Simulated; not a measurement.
# Ta, a composed functional: a self-consistent calculation at fixed positions

Program: an electronic-structure code (development build), plane waves with its own PAW datasets. The system is an isolated atom, molecule or cluster in a periodic box.

## Input

Lengths are in Å, energies in eV and positions fractional. Keys for the starting density, mixing and convergence are left out.

```yaml
crystal:
  lattice:
    - [10.782514, 0.0, 0.0]
    - [0.0, 10.357118, 0.0]
    - [0.0, 0.0, 10.202597]
  atoms:
    - { symbol: Ta, position: [0.5, 0.5, 0.5], spin: 2.1 }
  symmetry: { detect: false, time_reversal: true }
kpoints:
  mp_grid: { grid: [1, 1, 1], shift: [0, 0, 0] }
magnetization:
  spin_polarized: true
scf:
  occupations: { method: fermi_dirac }
hamiltonian:
  pseudopotentials: { kind: paw }
  xc:
    exchange: pbe
    correlation: pbe
    exx: { coeff: 0.167, omega: 0.21 }
basis:
  ecutwfc: 420
```

## Result

- Free energy: -9924.7883 eV per cell, -9924.7883 eV per atom (its zero depends on the PAW datasets)
- Valence electrons: 13
- k-points at the start of the run: 1
- Spin: collinear
- Total spin moment of the cell: about 3.0 μB

Electrons near each atom are the smooth valence density's integral over a sphere (radii in Å: Ta 1.40). The spheres may overlap, only waves up to 11 Å⁻¹ are summed, and the values aren't ionic charges. The spin moments are the program's own, from other spheres that don't overlap.

| Atom | Electrons | Spin moment, μB |
|---|---|---|
| Ta 1 | 10.73 | 3.00 |

Long-wave Fourier components of the smooth valence density, as its integral over the cell times exp(-iG·r), in electrons:

| h k l | d, Å | Re | Im |
|---|---|---|---|
| 1 0 0 | 10.783 | -12.1 | 0.00 |
| 0 1 0 | 10.357 | -12.1 | 0.00 |
| 0 0 1 | 10.203 | -12.0 | 0.00 |
| 1 1 0 | 7.469 | 11.3 | 0.00 |
| 1 -1 0 | 7.469 | 11.3 | 0.00 |
| 1 0 1 | 7.411 | 11.3 | 0.00 |
| 1 0 -1 | 7.411 | 11.3 | 0.00 |
| 0 1 1 | 7.268 | 11.2 | 0.00 |
| 0 1 -1 | 7.268 | 11.2 | 0.00 |
| 1 1 1 | 6.027 | -10.6 | 0.00 |
| 1 1 -1 | 6.027 | -10.6 | 0.00 |
| 1 -1 1 | 6.027 | -10.6 | 0.00 |
| 1 -1 -1 | 6.027 | -10.6 | 0.00 |
| 2 0 0 | 5.391 | 10.1 | 0.00 |

This state isn't known to be the ground state.
